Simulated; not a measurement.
# Ga4O6, PBE: a self-consistent calculation at fixed positions

Program: an electronic-structure code (development build), plane waves with its own PAW datasets. The cell matches entry 2004987 of the Crystallography Open Database, at 1.000 times its volume per atom.

## Input

Lengths are in Å, energies in eV and positions fractional. Keys for the starting density, mixing and convergence are left out.

```yaml
crystal:
  lattice:
    - [0.0, 3.037389, 0.0]
    - [6.107581, -1.518695, 0.0]
    - [1.386122, 0.0, -5.630546]
  atoms:
    - { symbol: Ga, position: [0.0905, 0.181, 0.2054], spin: 0.1 }
    - { symbol: Ga, position: [0.9095, 0.819, 0.7946], spin: 0.1 }
    - { symbol: Ga, position: [0.65866, 0.31732, 0.68598], spin: 0.1 }
    - { symbol: Ga, position: [0.34134, 0.68268, 0.31402], spin: 0.1 }
    - { symbol: O, position: [0.1645, 0.329, 0.8902], spin: 0.1 }
    - { symbol: O, position: [0.8355, 0.671, 0.1098], spin: 0.1 }
    - { symbol: O, position: [0.1733, 0.3466, 0.4368], spin: 0.1 }
    - { symbol: O, position: [0.8267, 0.6534, 0.5632], spin: 0.1 }
    - { symbol: O, position: [0.4959, 0.9918, 0.7434], spin: 0.1 }
    - { symbol: O, position: [0.5041, 0.0082, 0.2566], spin: 0.1 }
kpoints:
  mp_grid: { grid: [6, 3, 3], shift: [0.0, 0.0, 0.0] }
magnetization:
  spin_polarized: true
scf:
  occupations: { method: fermi_dirac, width: 0.023 }
hamiltonian:
  pseudopotentials: { kind: paw }
  xc: pbe
basis:
  ecutwfc: 420
total_charge: 1.0
```

## Result

- Free energy: -18547.9121 eV per cell, -1854.7912 eV per atom (its zero depends on the PAW datasets)
- Energy extrapolated to zero smearing: -18547.9088 eV per cell
- Valence electrons: 87
- k-points at the start of the run: 28
- Spin: collinear
- Total spin moment of the cell: about 1.0 μB

Electrons near each atom are the smooth valence density's integral over a sphere (radii in Å: Ga 1.40, O 0.95). The spheres may overlap, only waves up to 11 Å⁻¹ are summed, and the values aren't ionic charges. The spin moments are the program's own, from other spheres that don't overlap.

| Atom | Electrons | Spin moment, μB |
|---|---|---|
| Ga 1 | 13.30 | 0.00 |
| Ga 2 | 13.30 | 0.00 |
| Ga 3 | 12.82 | 0.00 |
| Ga 4 | 12.82 | 0.00 |
| O 5 | 5.70 | 0.17 |
| O 6 | 5.70 | 0.17 |
| O 7 | 5.72 | 0.07 |
| O 8 | 5.72 | 0.07 |
| O 9 | 5.73 | 0.19 |
| O 10 | 5.73 | 0.19 |

Long-wave Fourier components of the smooth valence density, as its integral over the cell times exp(-iG·r), in electrons:

| h k l | d, Å | Re | Im |
|---|---|---|---|
| 0 1 0 | 5.931 | -0.36 | 0.00 |
| 0 0 1 | 5.630 | -4.76 | 0.00 |
| 0 1 1 | 4.680 | 8.58 | 0.00 |
| 0 1 -1 | 3.669 | 5.34 | 0.00 |
| 0 2 0 | 2.965 | -22.5 | 0.00 |
| 1 0 0 | 2.942 | 5.08 | 0.00 |
| 1 -1 0 | 2.942 | 5.08 | 0.00 |
| 0 2 1 | 2.928 | -27.4 | 0.00 |
| 0 1 2 | 2.817 | -21.2 | 0.00 |
| 0 0 2 | 2.815 | -27.6 | 0.00 |
| 1 0 1 | 2.674 | -12.3 | 0.00 |
| 1 -1 -1 | 2.674 | -12.3 | 0.00 |
| 1 0 -1 | 2.547 | 26.8 | 0.00 |
| 1 -1 1 | 2.547 | 26.8 | 0.00 |

This state isn't known to be the ground state.
